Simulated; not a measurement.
# Ge4Se4, r2SCAN: a self-consistent calculation at fixed positions

Program: an electronic-structure code (development build), plane waves with its own PAW datasets. The cell is strained, with displaced atoms. It was generated, and needn't be a real material.

## Input

Lengths are in Å, energies in eV and positions fractional. Keys for the starting density, mixing and convergence are left out.

```yaml
crystal:
  lattice:
    - [4.411052, 0.021926, -0.000922]
    - [0.053919, 10.668007, 0.048122]
    - [-0.000807, 0.017123, 3.83637]
  atoms:
    - { symbol: Ge, position: [0.116793, 0.115435, 0.224868] }
    - { symbol: Ge, position: [0.841729, 0.88886, 0.722948] }
    - { symbol: Ge, position: [0.575852, 0.379032, 0.713815] }
    - { symbol: Ge, position: [0.382362, 0.612776, 0.204991] }
    - { symbol: Se, position: [0.525799, 0.869409, 0.222885] }
    - { symbol: Se, position: [0.458395, 0.151315, 0.770701] }
    - { symbol: Se, position: [0.048509, 0.63608, 0.752349] }
    - { symbol: Se, position: [0.010338, 0.358188, 0.207737] }
kpoints:
  mp_grid: { grid: [4, 2, 5], shift: [0.5, 0.0, 0.0] }
magnetization:
  spin_polarized: false
scf:
  occupations: { method: fermi_dirac }
  lower_state_search: "off"
hamiltonian:
  pseudopotentials: { kind: paw }
  xc: r2scan
basis:
  ecutwfc: 500
```

## Result

- Free energy: -39124.4827 eV per cell, -4890.5603 eV per atom (its zero depends on the PAW datasets)
- Energy extrapolated to zero smearing: -39124.4813 eV per cell
- Valence electrons: 120
- k-points at the start of the run: 20
- Spin: not polarised

Electrons near each atom are the smooth valence density's integral over a sphere (radii in Å: Ge 1.40, Se 1.40). The spheres may overlap, only waves up to 11 Å⁻¹ are summed, and the values aren't ionic charges.

| Atom | Electrons |
|---|---|
| Ge 1 | 12.79 |
| Ge 2 | 12.81 |
| Ge 3 | 12.61 |
| Ge 4 | 12.80 |
| Se 5 | 15.17 |
| Se 6 | 15.20 |
| Se 7 | 15.12 |
| Se 8 | 15.02 |

Long-wave Fourier components of the smooth valence density, as the integral over the cell of the density times exp(-iG·r), in electrons:

| h k l | d, Å | Re | Im |
|---|---|---|---|
| 0 1 0 | 10.667 | 0.06 | -2.40 |
| 0 2 0 | 5.334 | -4.25 | 0.58 |
| 1 0 0 | 4.411 | -3.76 | -6.58 |
| 1 1 0 | 4.091 | -12.0 | 5.99 |
| 1 -1 0 | 4.062 | -3.03 | 6.08 |
| 0 0 1 | 3.836 | 7.60 | 0.63 |
| 0 1 1 | 3.620 | -0.09 | -2.18 |
| 0 1 -1 | 3.600 | -0.79 | 0.56 |
| 0 3 0 | 3.556 | 1.07 | 6.67 |
| 1 2 0 | 3.416 | -33.5 | -2.64 |
| 1 -2 0 | 3.382 | 34.8 | 5.42 |
| 0 2 1 | 3.128 | 4.01 | -7.41 |
| 0 2 -1 | 3.101 | -6.10 | -2.28 |
| 1 0 -1 | 2.895 | 17.1 | -2.15 |

This state isn't known to be the ground state.
